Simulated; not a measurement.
# Sc5Pd4Si6, a composed functional: a self-consistent calculation at fixed positions

Program: an electronic-structure code (development build), plane waves with its own PAW datasets. The cell is disordered. It was generated, and needn't be a real material.

## Input

Lengths are in Å, energies in eV and positions fractional. Keys for the starting density, mixing and convergence are left out.

```yaml
crystal:
  lattice:
    - [6.624165, 0.813911, -0.363927]
    - [0.59998, 6.247064, 0.425396]
    - [0.362227, 0.071777, 6.10568]
  atoms:
    - { symbol: Sc, position: [0.192661, 0.162745, 0.941366] }
    - { symbol: Sc, position: [0.799425, 0.014074, 0.427539] }
    - { symbol: Sc, position: [0.757964, 0.603903, 0.161835] }
    - { symbol: Sc, position: [0.415554, 0.285895, 0.557915] }
    - { symbol: Sc, position: [0.968989, 0.432506, 0.573584] }
    - { symbol: Pd, position: [0.192102, 0.808409, 0.537138] }
    - { symbol: Pd, position: [0.945788, 0.845708, 0.860903] }
    - { symbol: Pd, position: [0.757898, 0.270675, 0.902744] }
    - { symbol: Pd, position: [0.314996, 0.561038, 0.879026] }
    - { symbol: Si, position: [0.504198, 0.86944, 0.679192] }
    - { symbol: Si, position: [0.478677, 0.2875, 0.148568] }
    - { symbol: Si, position: [0.193878, 0.798098, 0.153319] }
    - { symbol: Si, position: [0.157749, 0.456702, 0.212098] }
    - { symbol: Si, position: [0.586388, 0.982088, 0.989934] }
    - { symbol: Si, position: [0.468642, 0.892985, 0.317229] }
kpoints:
  mp_grid: { grid: [3, 3, 3], shift: [0.0, 0.0, 0.5] }
magnetization:
  spin_polarized: false
scf:
  occupations: { method: fermi_dirac, width: 0.0857 }
  lower_state_search: "off"
hamiltonian:
  pseudopotentials: { kind: paw }
  xc: { exchange: r2scan, correlation: pbe }
basis:
  ecutwfc: 500
```

## Result

- Free energy: -42479.0103 eV per cell, -2831.9340 eV per atom (its zero depends on the PAW datasets)
- Energy extrapolated to zero smearing: -42478.8927 eV per cell
- Valence electrons: 151
- k-points at the start of the run: 14
- Spin: not polarised

Electrons near each atom are the smooth valence density's integral over a sphere (radii in Å: Sc 1.40, Pd 1.40, Si 1.40). The spheres may overlap, only waves up to 11 Å⁻¹ are summed, and the values aren't ionic charges.

| Atom | Electrons |
|---|---|
| Sc 1 | 9.88 |
| Sc 2 | 9.59 |
| Sc 3 | 9.71 |
| Sc 4 | 9.77 |
| Sc 5 | 9.60 |
| Pd 6 | 17.72 |
| Pd 7 | 17.55 |
| Pd 8 | 17.57 |
| Pd 9 | 17.75 |
| Si 10 | 3.85 |
| Si 11 | 4.21 |
| Si 12 | 4.08 |
| Si 13 | 4.07 |
| Si 14 | 4.28 |
| Si 15 | 4.12 |

Long-wave Fourier components of the smooth valence density, as its integral over the cell times exp(-iG·r), in electrons:

| h k l | d, Å | Re | Im |
|---|---|---|---|
| 1 0 0 | 6.532 | 14.3 | -6.66 |
| 0 1 0 | 6.125 | -1.33 | 5.70 |
| 0 0 1 | 6.094 | 12.3 | 27.7 |
| 1 1 0 | 5.032 | 22.7 | 22.2 |
| 0 1 1 | 4.518 | -6.95 | -8.92 |
| 1 0 -1 | 4.484 | -10.2 | 2.06 |
| 1 0 1 | 4.428 | 9.49 | 19.5 |
| 0 1 -1 | 4.146 | -11.0 | -5.83 |
| 1 -1 0 | 4.059 | -7.35 | -6.42 |
| 1 1 1 | 4.001 | -7.67 | 17.0 |
| 1 1 -1 | 3.770 | 18.2 | -18.4 |
| 1 -1 -1 | 3.483 | 15.7 | 6.93 |
| 1 -1 1 | 3.282 | 11.8 | 1.04 |
| 2 0 0 | 3.266 | -25.3 | 15.7 |

This state isn't known to be the ground state.
